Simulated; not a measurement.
# Ce2Os4, PBE: a self-consistent calculation at fixed positions

Program: an electronic-structure code (development build), plane waves with its own PAW datasets. The cell is a known structure type with other elements put in, then strained and with its atoms displaced. It was generated, and needn't be a real material.

## Input

Lengths are in Å, energies in eV and positions fractional. Keys for the starting density, mixing and convergence are left out.

```yaml
crystal:
  lattice:
    - [0.056209, 3.784588, 3.832406]
    - [3.756142, 0.011041, 3.877575]
    - [3.833714, 3.907328, -0.066531]
  atoms:
    - { symbol: Ce, position: [0.00723, 0.994601, 0.997076] }
    - { symbol: Ce, position: [0.265576, 0.249194, 0.253917] }
    - { symbol: Os, position: [0.61335, 0.634619, 0.614669] }
    - { symbol: Os, position: [0.109828, 0.630048, 0.617756] }
    - { symbol: Os, position: [0.642566, 0.618415, 0.123087] }
    - { symbol: Os, position: [0.631207, 0.123564, 0.629218] }
kpoints:
  mp_grid: { grid: [4, 4, 4], shift: [0.0, 0.5, 0.0] }
magnetization:
  spin_polarized: true
scf:
  occupations: { method: fermi_dirac }
hamiltonian:
  pseudopotentials: { kind: paw }
  xc: pbe
basis:
  ecutwfc: 420
```

## Result

- Free energy: -58690.6663 eV per cell, -9781.7777 eV per atom (its zero depends on the PAW datasets)
- Energy extrapolated to zero smearing: -58690.5277 eV per cell
- Valence electrons: 88
- k-points at the start of the run: 32
- Spin: collinear, with every site's spin moment under 0.01 μB

Electrons near each atom are the smooth valence density's integral over a sphere (radii in Å: Ce 1.40, Os 1.40). The spheres may overlap, only waves up to 11 Å⁻¹ are summed, and the values aren't ionic charges.

| Atom | Electrons |
|---|---|
| Ce 1 | 9.48 |
| Ce 2 | 9.49 |
| Os 3 | 14.95 |
| Os 4 | 14.97 |
| Os 5 | 14.92 |
| Os 6 | 14.95 |

Long-wave Fourier components of the smooth valence density, as the integral over the cell of the density times exp(-iG·r), in electrons:

| h k l | d, Å | Re | Im |
|---|---|---|---|
| 0 0 1 | 4.526 | -10.5 | 9.24 |
| 1 1 1 | 4.425 | -9.48 | -8.96 |
| 0 1 0 | 4.403 | -9.13 | 10.4 |
| 1 0 0 | 4.337 | -8.91 | 10.8 |
| 1 1 0 | 3.887 | -0.99 | 0.52 |
| 1 0 1 | 3.837 | 0.39 | 0.59 |
| 0 1 1 | 3.765 | -0.21 | 0.46 |
| 0 1 -1 | 2.771 | 7.61 | -2.05 |
| 1 1 2 | 2.736 | 7.39 | -0.68 |
| 1 0 -1 | 2.711 | 7.39 | 0.02 |
| 1 2 1 | 2.698 | 7.21 | 0.46 |
| 2 1 1 | 2.692 | 7.26 | -5.93 |
| 1 -1 0 | 2.642 | 6.79 | -1.43 |
| 1 1 -1 | 2.364 | 12.0 | -12.4 |

This state isn't known to be the ground state. An open f shell has many self-consistent states, and a run often ends in a higher one.
